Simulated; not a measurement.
# Y2Be2P8, r2SCAN: a self-consistent calculation at fixed positions

Program: an electronic-structure code (development build), plane waves with its own PAW datasets. The cell is a known structure type with other elements put in, at an estimated volume. It was generated, and needn't be a real material.

## Input

Lengths are in Å, energies in eV and positions fractional. Keys for the starting density, mixing and convergence are left out.

```yaml
crystal:
  lattice:
    - [5.955145, 0.0, 0.0]
    - [0.0, 6.13407, 0.0]
    - [-0.644972, 0.0, 5.714059]
  atoms:
    - { symbol: "Y", position: [0.25, 0.7694, 0.0] }
    - { symbol: "Y", position: [0.75, 0.2306, 0.0] }
    - { symbol: Be, position: [0.25, 0.3056, 0.5] }
    - { symbol: Be, position: [0.75, 0.6944, 0.5] }
    - { symbol: P, position: [0.49, 0.462, 0.266] }
    - { symbol: P, position: [0.01, 0.462, 0.734] }
    - { symbol: P, position: [0.51, 0.538, 0.734] }
    - { symbol: P, position: [0.99, 0.538, 0.266] }
    - { symbol: P, position: [0.081, 0.069, 0.258] }
    - { symbol: P, position: [0.419, 0.069, 0.742] }
    - { symbol: P, position: [0.919, 0.931, 0.742] }
    - { symbol: P, position: [0.581, 0.931, 0.258] }
kpoints:
  mp_grid: { grid: [3, 3, 3], shift: [0.0, 0.0, 0.0] }
magnetization:
  spin_polarized: false
scf:
  occupations: { method: fermi_dirac }
  lower_state_search: "off"
hamiltonian:
  pseudopotentials: { kind: paw }
  xc: r2scan
basis:
  ecutwfc: 500
```

## Result

- Free energy: -13976.6370 eV per cell, -1164.7197 eV per atom (its zero depends on the PAW datasets)
- Energy extrapolated to zero smearing: -13976.5418 eV per cell
- Valence electrons: 66
- k-points at the start of the run: 10
- Spin: not polarised

Electrons near each atom are the smooth valence density's integral over a sphere (radii in Å: Y 1.40, Be 1.31, P 1.39). The spheres may overlap, only waves up to 11 Å⁻¹ are summed, and the values aren't ionic charges.

| Atom | Electrons |
|---|---|
| Y 1 | 9.36 |
| Y 2 | 9.36 |
| Be 3 | 2.29 |
| Be 4 | 2.29 |
| P 5 | 4.40 |
| P 6 | 4.40 |
| P 7 | 4.40 |
| P 8 | 4.40 |
| P 9 | 4.42 |
| P 10 | 4.42 |
| P 11 | 4.42 |
| P 12 | 4.42 |

Long-wave Fourier components of the smooth valence density, as its integral over the cell times exp(-iG·r), in electrons:

| h k l | d, Å | Re | Im |
|---|---|---|---|
| 0 1 0 | 6.134 | 0.33 | 0.00 |
| 0 0 1 | 5.714 | 12.2 | 0.00 |
| 1 1 0 | 4.259 | 9.96 | 0.00 |
| 1 -1 0 | 4.259 | -9.96 | 0.00 |
| 0 1 1 | 4.181 | 3.06 | 0.00 |
| 0 1 -1 | 4.181 | 3.06 | 0.00 |
| 1 1 -1 | 3.555 | 15.5 | 0.00 |
| 1 -1 -1 | 3.555 | -15.5 | 0.00 |
| 1 1 1 | 3.290 | 11.9 | 0.00 |
| 1 -1 1 | 3.290 | -11.9 | 0.00 |
| 0 2 0 | 3.067 | -0.33 | 0.00 |
| 2 0 0 | 2.959 | -1.35 | 0.00 |
| 0 0 2 | 2.857 | -1.29 | 0.00 |
| 2 0 -1 | 2.757 | -5.20 | 0.00 |

This state isn't known to be the ground state.
